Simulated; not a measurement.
# Nd2Pb2, r2SCAN +U: a self-consistent calculation at fixed positions

Program: an electronic-structure code (development build), plane waves with its own PAW datasets. The cell is a known structure type with other elements put in, at an estimated volume. It was generated, and needn't be a real material.

## Input

Lengths are in Å, energies in eV and positions fractional. Keys for the starting density, mixing and convergence are left out.

```yaml
crystal:
  lattice:
    - [0.0, 4.578522, 0.0]
    - [4.578522, 0.0, 0.0]
    - [2.289261, 2.289261, -5.685627]
  atoms:
    - { symbol: Nd, position: [0.0, 0.0, 0.0] }
    - { symbol: Nd, position: [0.75, 0.25, 0.5] }
    - { symbol: Pb, position: [0.5, 0.5, 0.0] }
    - { symbol: Pb, position: [0.25, 0.75, 0.5] }
kpoints:
  mp_grid: { grid: [4, 4, 3], shift: [0.0, 0.0, 0.0] }
magnetization:
  spin_polarized: false
scf:
  occupations: { method: tetrahedron }
hamiltonian:
  pseudopotentials: { kind: paw }
  xc: r2scan
  hubbard:
    projectors: all-electron-ortho-atomic
    sites: [{ species: Nd, l: f, u_eff: 4.63 }]
basis:
  ecutwfc: 500
```

## Result

- Free energy: -38525.8443 eV per cell, -9631.4611 eV per atom (its zero depends on the PAW datasets)
- Valence electrons: 56
- k-points at the start of the run: 26 (the crystal's symmetry wasn't imposed)
- Spin: not polarised

Electrons near each atom are the smooth valence density's integral over a sphere (radii in Å: Nd 1.40, Pb 1.40). The spheres may overlap, only waves up to 11 Å⁻¹ are summed, and the values aren't ionic charges.

| Atom | Electrons |
|---|---|
| Nd 1 | 11.59 |
| Nd 2 | 11.59 |
| Pb 3 | 12.17 |
| Pb 4 | 12.17 |

Eigenvalues of the Hubbard occupation matrices (for one spin):

- Nd 1 4f: 0.00 0.00 0.00 0.00 0.00 0.76 0.97
- Nd 2 4f: 0.00 0.00 0.00 0.00 0.00 0.76 0.97

Long-wave Fourier components of the smooth valence density, as its integral over the cell times exp(-iG·r), in electrons:

| h k l | d, Å | Re | Im |
|---|---|---|---|
| 0 1 0 | 4.247 | -0.82 | 0.82 |
| 0 1 1 | 4.247 | -0.82 | -0.82 |
| 1 0 0 | 4.247 | -0.83 | -0.83 |
| 1 0 1 | 4.247 | -0.83 | 0.83 |
| 0 1 2 | 2.920 | -0.96 | 0.96 |
| 0 1 -1 | 2.920 | -0.96 | -0.96 |
| 1 0 2 | 2.920 | -0.97 | -0.97 |
| 1 0 -1 | 2.920 | -0.97 | 0.97 |
| 0 0 2 | 2.843 | 26.7 | 0.00 |
| 1 1 0 | 2.813 | 26.0 | 0.00 |
| 1 1 2 | 2.813 | 26.0 | 0.00 |
| 1 -1 1 | 2.813 | 26.0 | 0.00 |
| 1 -1 -1 | 2.813 | 26.0 | 0.00 |
| 0 2 1 | 2.289 | 19.1 | 0.00 |

This state isn't known to be the ground state.
